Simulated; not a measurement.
# Br4Be2, r2SCAN: a self-consistent calculation at fixed positions

Program: an electronic-structure code (development build), plane waves with its own PAW datasets. The cell is strained, with displaced atoms. It was generated, and needn't be a real material.

## Input

Lengths are in Å, energies in eV and positions fractional. Keys for the starting density, mixing and convergence are left out.

```yaml
crystal:
  lattice:
    - [-0.014503, -0.005895, 5.452938]
    - [5.429163, 0.011574, -0.014571]
    - [2.732645, 5.093475, -2.739288]
  atoms:
    - { symbol: Br, position: [0.134869, 0.099679, 0.229479] }
    - { symbol: Br, position: [0.876158, 0.90882, 0.757981] }
    - { symbol: Br, position: [0.395484, 0.330871, 0.787865] }
    - { symbol: Br, position: [0.6254, 0.668324, 0.244519] }
    - { symbol: Be, position: [0.250021, 0.01819, 0.992625] }
    - { symbol: Be, position: [0.745152, 0.006422, 0.994916] }
kpoints:
  mp_grid: { grid: [4, 4, 4], shift: [0.0, 0.0, 0.0] }
magnetization:
  spin_polarized: false
scf:
  occupations: { method: tetrahedron }
  lower_state_search: "off"
hamiltonian:
  pseudopotentials: { kind: paw }
  xc: r2scan
basis:
  ecutwfc: 500
```

## Result

- Free energy: -11364.8011 eV per cell, -1894.1335 eV per atom (its zero depends on the PAW datasets)
- Valence electrons: 32
- k-points at the start of the run: 36
- Spin: not polarised

Electrons near each atom are the smooth valence density's integral over a sphere (radii in Å: Br 1.40, Be 1.31). The spheres may overlap, only waves up to 11 Å⁻¹ are summed, and the values aren't ionic charges.

| Atom | Electrons |
|---|---|
| Br 1 | 6.24 |
| Br 2 | 6.21 |
| Br 3 | 6.29 |
| Br 4 | 6.21 |
| Be 5 | 2.46 |
| Be 6 | 2.32 |

Long-wave Fourier components of the smooth valence density, as its integral over the cell times exp(-iG·r), in electrons:

| h k l | d, Å | Re | Im |
|---|---|---|---|
| 0 0 1 | 5.085 | 4.73 | -0.07 |
| 1 0 -1 | 4.810 | 0.22 | -0.88 |
| 1 0 0 | 4.801 | -0.64 | 0.26 |
| 0 1 1 | 4.798 | 5.24 | -0.91 |
| 0 1 0 | 4.781 | 5.53 | -0.38 |
| 1 -1 -1 | 3.858 | 0.83 | -0.18 |
| 1 1 0 | 3.837 | -0.53 | 0.02 |
| 1 -1 -2 | 3.080 | -11.5 | -0.32 |
| 1 -1 0 | 3.067 | 11.5 | -0.45 |
| 1 1 1 | 3.065 | -11.7 | 1.08 |
| 1 1 -1 | 3.061 | 11.4 | -0.39 |
| 1 0 -2 | 2.882 | -0.05 | 0.70 |
| 0 1 2 | 2.881 | -0.44 | -1.01 |
| 1 0 1 | 2.876 | -0.64 | -0.51 |

This state isn't known to be the ground state.
